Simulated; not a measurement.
# N2F6H6In2, PBEsol: a self-consistent calculation at fixed positions

Program: an electronic-structure code (development build), plane waves with its own PAW datasets. The cell is a known structure type with other elements put in, at an estimated volume. It was generated, and needn't be a real material.

## Input

Lengths are in Å, energies in eV and positions fractional. Keys for the starting density, mixing and convergence are left out.

```yaml
crystal:
  lattice:
    - [-5.605866, 0.0, 0.0]
    - [0.0, -5.605866, 0.0]
    - [0.0, 2.802933, 5.077807]
  atoms:
    - { symbol: "N", position: [0.769, 0.34, 0.18] }
    - { symbol: "N", position: [0.231, 0.84, 0.18] }
    - { symbol: F, position: [0.7237, 0.958, 0.416] }
    - { symbol: F, position: [0.2763, 0.458, 0.416] }
    - { symbol: F, position: [0.5, 0.4076, 0.8152] }
    - { symbol: F, position: [0.5, 0.9076, 0.8152] }
    - { symbol: H, position: [0.717293, 0.545503, 0.270156] }
    - { symbol: H, position: [0.282707, 0.724653, 0.270156] }
    - { symbol: H, position: [0.282707, 0.045503, 0.270156] }
    - { symbol: H, position: [0.717293, 0.224653, 0.270156] }
    - { symbol: In, position: [0.7495, 0.1532, 0.8064] }
    - { symbol: In, position: [0.2505, 0.6532, 0.8064] }
    - { symbol: H, position: [0.935, 0.367, 0.234] }
    - { symbol: H, position: [0.065, 0.867, 0.234] }
    - { symbol: F, position: [0.0, 0.3878, 0.7756] }
    - { symbol: F, position: [0.0, 0.8878, 0.7756] }
kpoints:
  mp_grid: { grid: [3, 4, 4], shift: [0.0, 0.0, 0.0] }
magnetization:
  spin_polarized: false
scf:
  occupations: { method: fermi_dirac }
  lower_state_search: "off"
hamiltonian:
  pseudopotentials: { kind: paw }
  xc: pbesol
basis:
  ecutwfc: 420
```

## Result

- Free energy: -16708.9062 eV per cell, -1044.3066 eV per atom (its zero depends on the PAW datasets)
- Energy extrapolated to zero smearing: -16708.9062 eV per cell
- Valence electrons: 84
- k-points at the start of the run: 14
- Spin: not polarised

Electrons near each atom are the smooth valence density's integral over a sphere (radii in Å: N 1.02, F 0.96, H 0.66, In 1.40). The spheres may overlap, only waves up to 11 Å⁻¹ are summed, and the values aren't ionic charges.

| Atom | Electrons |
|---|---|
| N 1 | 5.63 |
| N 2 | 5.63 |
| F 3 | 6.71 |
| F 4 | 6.71 |
| F 5 | 6.80 |
| F 6 | 6.80 |
| H 7 | 0.87 |
| H 8 | 0.87 |
| H 9 | 0.87 |
| H 10 | 0.87 |
| In 11 | 12.49 |
| In 12 | 12.49 |
| H 13 | 1.05 |
| H 14 | 1.05 |
| F 15 | 6.80 |
| F 16 | 6.80 |

Long-wave Fourier components of the smooth valence density, as its integral over the cell times exp(-iG·r), in electrons:

| h k l | d, Å | Re | Im |
|---|---|---|---|
| 1 0 0 | 5.606 | -0.40 | 0.00 |
| 0 0 1 | 5.078 | 6.67 | 24.9 |
| 1 0 1 | 3.763 | -0.59 | 0.29 |
| 1 0 -1 | 3.763 | -0.59 | -0.29 |
| 1 1 0 | 3.693 | 19.1 | 15.8 |
| 1 1 -1 | 3.693 | 19.1 | -15.8 |
| 1 -1 0 | 3.693 | -19.1 | 15.8 |
| 1 -1 1 | 3.693 | -19.1 | -15.8 |
| 0 2 -1 | 2.803 | -10.6 | 0.00 |
| 2 0 0 | 2.803 | -10.7 | 0.00 |
| 1 1 1 | 2.574 | 2.05 | -1.17 |
| 1 1 -2 | 2.574 | 2.05 | 1.17 |
| 1 -1 2 | 2.574 | -2.05 | 1.17 |
| 1 -1 -1 | 2.574 | -2.05 | -1.17 |

This state isn't known to be the ground state.
